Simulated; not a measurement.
# Ba2Zn2P2F2, r2SCAN: a self-consistent calculation at fixed positions

Program: an electronic-structure code (development build), plane waves with its own PAW datasets. The cell is strained, with displaced atoms. It was generated, and needn't be a real material.

## Input

Lengths are in Å, energies in eV and positions fractional. Keys for the starting density, mixing and convergence are left out.

```yaml
crystal:
  lattice:
    - [4.144987, 0.002275, -0.018008]
    - [0.002275, 4.120775, -0.000804]
    - [-0.040976, -0.001829, 9.385667]
  atoms:
    - { symbol: Ba, position: [0.191302, 0.266312, 0.322022] }
    - { symbol: Ba, position: [0.767572, 0.766533, 0.67752] }
    - { symbol: Zn, position: [0.248597, 0.713662, 0.996036] }
    - { symbol: Zn, position: [0.762309, 0.189601, 0.960969] }
    - { symbol: P, position: [0.695369, 0.753483, 0.162792] }
    - { symbol: P, position: [0.239584, 0.202566, 0.824291] }
    - { symbol: F, position: [0.324252, 0.72075, 0.504263] }
    - { symbol: F, position: [0.69734, 0.242616, 0.469034] }
kpoints:
  mp_grid: { grid: [4, 5, 2], shift: [0.5, 0.0, 0.0] }
magnetization:
  spin_polarized: false
scf:
  occupations: { method: fermi_dirac, width: 0.0279 }
  lower_state_search: "off"
hamiltonian:
  pseudopotentials: { kind: paw }
  xc: r2scan
basis:
  ecutwfc: 500
```

## Result

- Free energy: -21727.6812 eV per cell, -2715.9601 eV per atom (its zero depends on the PAW datasets)
- Energy extrapolated to zero smearing: -21727.6812 eV per cell
- Valence electrons: 68
- k-points at the start of the run: 20
- Spin: not polarised

Electrons near each atom are the smooth valence density's integral over a sphere (radii in Å: Ba 1.40, Zn 1.40, P 1.39, F 0.96). The spheres may overlap, only waves up to 11 Å⁻¹ are summed, and the values aren't ionic charges.

| Atom | Electrons |
|---|---|
| Ba 1 | 7.41 |
| Ba 2 | 7.40 |
| Zn 3 | 11.21 |
| Zn 4 | 11.26 |
| P 5 | 4.43 |
| P 6 | 4.64 |
| F 7 | 6.74 |
| F 8 | 6.75 |

Long-wave Fourier components of the smooth valence density, as its integral over the cell times exp(-iG·r), in electrons:

| h k l | d, Å | Re | Im |
|---|---|---|---|
| 0 0 1 | 9.385 | 5.68 | 2.03 |
| 0 0 2 | 4.693 | 20.3 | 7.03 |
| 1 0 0 | 4.145 | -2.33 | 0.44 |
| 0 1 0 | 4.121 | 1.52 | 0.45 |
| 1 0 -1 | 3.804 | 8.67 | -0.89 |
| 1 0 1 | 3.779 | -0.39 | -0.15 |
| 0 1 -1 | 3.774 | 6.01 | -1.36 |
| 0 1 1 | 3.773 | -1.04 | 3.23 |
| 0 0 3 | 3.128 | 7.77 | 3.25 |
| 1 0 -2 | 3.120 | -7.40 | -2.09 |
| 0 1 -2 | 3.097 | -15.0 | 0.52 |
| 0 1 2 | 3.096 | 14.4 | 3.35 |
| 1 0 2 | 3.093 | -1.71 | 0.27 |
| 1 1 0 | 2.924 | 16.8 | 3.57 |

This state isn't known to be the ground state.
